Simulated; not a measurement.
# Cs2Cu4Cl6, PBE: a self-consistent calculation at fixed positions

Program: an electronic-structure code (development build), plane waves with its own PAW datasets. The cell is strained, with displaced atoms. It was generated, and needn't be a real material.

## Input

Lengths are in Å, energies in eV and positions fractional. Keys for the starting density, mixing and convergence are left out.

```yaml
crystal:
  lattice:
    - [4.902351, 5.858419, -0.06947]
    - [4.874583, -5.836231, 0.122687]
    - [-0.031345, 0.090437, -5.520977]
  atoms:
    - { symbol: Cs, position: [0.682339, 0.32661, 0.750406] }
    - { symbol: Cs, position: [0.304527, 0.711934, 0.269974] }
    - { symbol: Cu, position: [0.857715, 0.84766, 0.024976] }
    - { symbol: Cu, position: [0.145319, 0.172423, 0.485618] }
    - { symbol: Cu, position: [0.192739, 0.171424, 0.99993] }
    - { symbol: Cu, position: [0.849783, 0.860197, 0.514514] }
    - { symbol: Cl, position: [0.095661, 0.901992, 0.807577] }
    - { symbol: Cl, position: [0.877524, 0.110931, 0.216884] }
    - { symbol: Cl, position: [0.573339, 0.787247, 0.668192] }
    - { symbol: Cl, position: [0.368782, 0.144984, 0.234319] }
    - { symbol: Cl, position: [0.852395, 0.602842, 0.251792] }
    - { symbol: Cl, position: [0.158755, 0.40271, 0.766451] }
kpoints:
  mp_grid: { grid: [3, 3, 3], shift: [0.5, 0.0, 0.5] }
magnetization:
  spin_polarized: false
scf:
  occupations: { method: fermi_dirac }
  lower_state_search: "off"
hamiltonian:
  pseudopotentials: { kind: paw }
  xc: pbe
basis:
  ecutwfc: 420
```

## Result

- Free energy: -44329.2834 eV per cell, -3694.1070 eV per atom (its zero depends on the PAW datasets)
- Energy extrapolated to zero smearing: -44329.2834 eV per cell
- Valence electrons: 136
- k-points at the start of the run: 14
- Spin: not polarised

Electrons near each atom are the smooth valence density's integral over a sphere (radii in Å: Cs 1.40, Cu 1.40, Cl 1.28). The spheres may overlap, only waves up to 11 Å⁻¹ are summed, and the values aren't ionic charges.

| Atom | Electrons |
|---|---|
| Cs 1 | 6.67 |
| Cs 2 | 6.71 |
| Cu 3 | 18.80 |
| Cu 4 | 18.52 |
| Cu 5 | 19.17 |
| Cu 6 | 18.49 |
| Cl 7 | 6.36 |
| Cl 8 | 6.29 |
| Cl 9 | 6.25 |
| Cl 10 | 6.58 |
| Cl 11 | 6.27 |
| Cl 12 | 6.27 |

Long-wave Fourier components of the smooth valence density, as its integral over the cell times exp(-iG·r), in electrons:

| h k l | d, Å | Re | Im |
|---|---|---|---|
| 1 0 0 | 7.518 | 40.8 | -3.96 |
| 0 1 0 | 7.481 | 38.9 | -1.54 |
| 1 -1 0 | 5.845 | 65.3 | -0.55 |
| 0 0 1 | 5.519 | 0.61 | -3.66 |
| 1 1 0 | 4.888 | -24.2 | 0.84 |
| 0 1 -1 | 4.505 | -0.14 | 1.67 |
| 1 0 1 | 4.475 | -0.09 | -7.41 |
| 1 0 -1 | 4.422 | 2.12 | -2.10 |
| 0 1 1 | 4.380 | 1.59 | -7.31 |
| 1 -1 1 | 4.080 | -2.65 | -10.3 |
| 1 -1 -1 | 3.948 | 4.08 | -9.98 |
| 2 0 0 | 3.759 | -29.5 | 5.70 |
| 0 2 0 | 3.741 | -32.2 | 3.08 |
| 1 1 -1 | 3.680 | -1.92 | 1.40 |

This state isn't known to be the ground state.
